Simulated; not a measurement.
# SmCo2As2, r2SCAN: a self-consistent calculation at fixed positions

Program: an electronic-structure code (development build), plane waves with its own PAW datasets. The cell is a known structure type with other elements put in, at an estimated volume. It was generated, and needn't be a real material.

## Input

Lengths are in Å, energies in eV and positions fractional. Keys for the starting density, mixing and convergence are left out.

```yaml
crystal:
  lattice:
    - [0.0, 3.90690421, 0.0]
    - [3.90690421, 0.0, 0.0]
    - [1.9534516, 1.9534516, -5.72362961]
  atoms:
    - { symbol: Sm, position: [0.0, 0.0, 0.0] }
    - { symbol: Co, position: [0.75, 0.25, 0.5] }
    - { symbol: Co, position: [0.25, 0.75, 0.5] }
    - { symbol: As, position: [0.36109, 0.36109, 0.27782] }
    - { symbol: As, position: [0.63891, 0.63891, 0.72218] }
kpoints:
  mp_grid: { grid: [5, 5, 3], shift: [0.0, 0.0, 0.0] }
magnetization:
  spin_polarized: false
scf:
  occupations: { method: fermi_dirac }
  lower_state_search: standard
hamiltonian:
  pseudopotentials: { kind: paw }
  xc: r2scan
basis:
  ecutwfc: 500
```

## Result

- Free energy: -28248.6826 eV per cell, -5649.7365 eV per atom (its zero depends on the PAW datasets)
- Energy extrapolated to zero smearing: -28248.5579 eV per cell
- Valence electrons: 80
- k-points at the start of the run: 24
- Spin: not polarised

Electrons near each atom are the smooth valence density's integral over a sphere (radii in Å: Sm 1.40, Co 1.39, As 1.40). The spheres may overlap, only waves up to 11 Å⁻¹ are summed, and the values aren't ionic charges.

| Atom | Electrons |
|---|---|
| Sm 1 | 13.63 |
| Co 2 | 16.98 |
| Co 3 | 16.98 |
| As 4 | 14.44 |
| As 5 | 14.44 |

Long-wave Fourier components of the smooth valence density, as its integral over the cell times exp(-iG·r), in electrons:

| h k l | d, Å | Re | Im |
|---|---|---|---|
| 0 0 1 | 5.724 | -22.6 | 0.00 |
| 0 1 0 | 3.697 | -4.28 | 0.00 |
| 0 1 1 | 3.697 | -4.28 | 0.00 |
| 1 0 0 | 3.697 | -4.28 | 0.00 |
| 1 0 1 | 3.697 | -4.28 | 0.00 |
| 0 0 2 | 2.862 | 14.5 | 0.00 |
| 1 -1 0 | 2.763 | 2.78 | 0.00 |
| 1 1 1 | 2.763 | 2.77 | 0.00 |
| 0 1 2 | 2.730 | 24.2 | 0.00 |
| 0 1 -1 | 2.730 | 24.2 | 0.00 |
| 1 0 2 | 2.730 | 24.2 | 0.00 |
| 1 0 -1 | 2.730 | 24.2 | 0.00 |
| 1 -1 1 | 2.488 | 26.7 | 0.00 |
| 1 -1 -1 | 2.488 | 26.7 | 0.00 |

This state isn't known to be the ground state.
